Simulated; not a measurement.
# Hf2Te2Ge2, PBE: a self-consistent calculation at fixed positions

Program: an electronic-structure code (development build), plane waves with its own PAW datasets. The cell is strained, with displaced atoms. It was generated, and needn't be a real material.

## Input

Lengths are in Å, energies in eV and positions fractional. Keys for the starting density, mixing and convergence are left out.

```yaml
crystal:
  lattice:
    - [3.941695, -0.052979, -0.008187]
    - [-0.052979, 3.914708, -0.026038]
    - [-0.017982, -0.05719, 8.625073]
  atoms:
    - { symbol: Hf, position: [0.02047, 0.469602, 0.237017] }
    - { symbol: Hf, position: [0.46692, 0.001901, 0.764418] }
    - { symbol: Te, position: [0.004769, 0.502328, 0.615747] }
    - { symbol: Te, position: [0.500875, 0.026121, 0.361008] }
    - { symbol: Ge, position: [0.053846, 0.983851, 0.990683] }
    - { symbol: Ge, position: [0.486042, 0.493648, 0.985809] }
kpoints:
  mp_grid: { grid: [5, 5, 2], shift: [0.0, 0.5, 0.0] }
magnetization:
  spin_polarized: false
scf:
  occupations: { method: gaussian, width: 0.011 }
  lower_state_search: "off"
hamiltonian:
  pseudopotentials: { kind: paw }
  xc: pbe
basis:
  ecutwfc: 420
```

## Result

- Free energy: -53995.8412 eV per cell, -8999.3069 eV per atom (its zero depends on the PAW datasets)
- Energy extrapolated to zero smearing: -53995.8411 eV per cell
- Valence electrons: 112
- k-points at the start of the run: 26
- Spin: not polarised

Electrons near each atom are the smooth valence density's integral over a sphere (radii in Å: Hf 1.40, Te 1.40, Ge 1.40). The spheres may overlap, only waves up to 11 Å⁻¹ are summed, and the values aren't ionic charges.

| Atom | Electrons |
|---|---|
| Hf 1 | 23.89 |
| Hf 2 | 23.98 |
| Te 3 | 14.20 |
| Te 4 | 14.26 |
| Ge 5 | 13.16 |
| Ge 6 | 13.14 |

Long-wave Fourier components of the smooth valence density, as its integral over the cell times exp(-iG·r), in electrons:

| h k l | d, Å | Re | Im |
|---|---|---|---|
| 0 0 1 | 8.624 | 10.1 | 0.44 |
| 0 0 2 | 4.312 | -19.2 | 3.64 |
| 1 0 0 | 3.941 | -0.33 | -11.7 |
| 0 1 0 | 3.913 | 0.18 | -5.10 |
| 1 0 -1 | 3.590 | -3.90 | 17.8 |
| 0 1 -1 | 3.582 | 6.34 | -20.9 |
| 1 0 1 | 3.578 | 0.25 | -27.4 |
| 0 1 1 | 3.546 | -3.49 | 23.5 |
| 0 1 -2 | 2.917 | -3.96 | -19.0 |
| 1 0 -2 | 2.915 | 1.47 | 26.2 |
| 1 0 2 | 2.902 | 2.47 | -22.8 |
| 0 1 2 | 2.879 | -1.74 | 27.3 |
| 0 0 3 | 2.875 | 22.6 | 7.15 |
| 1 -1 0 | 2.815 | -31.8 | -3.21 |

This state isn't known to be the ground state.
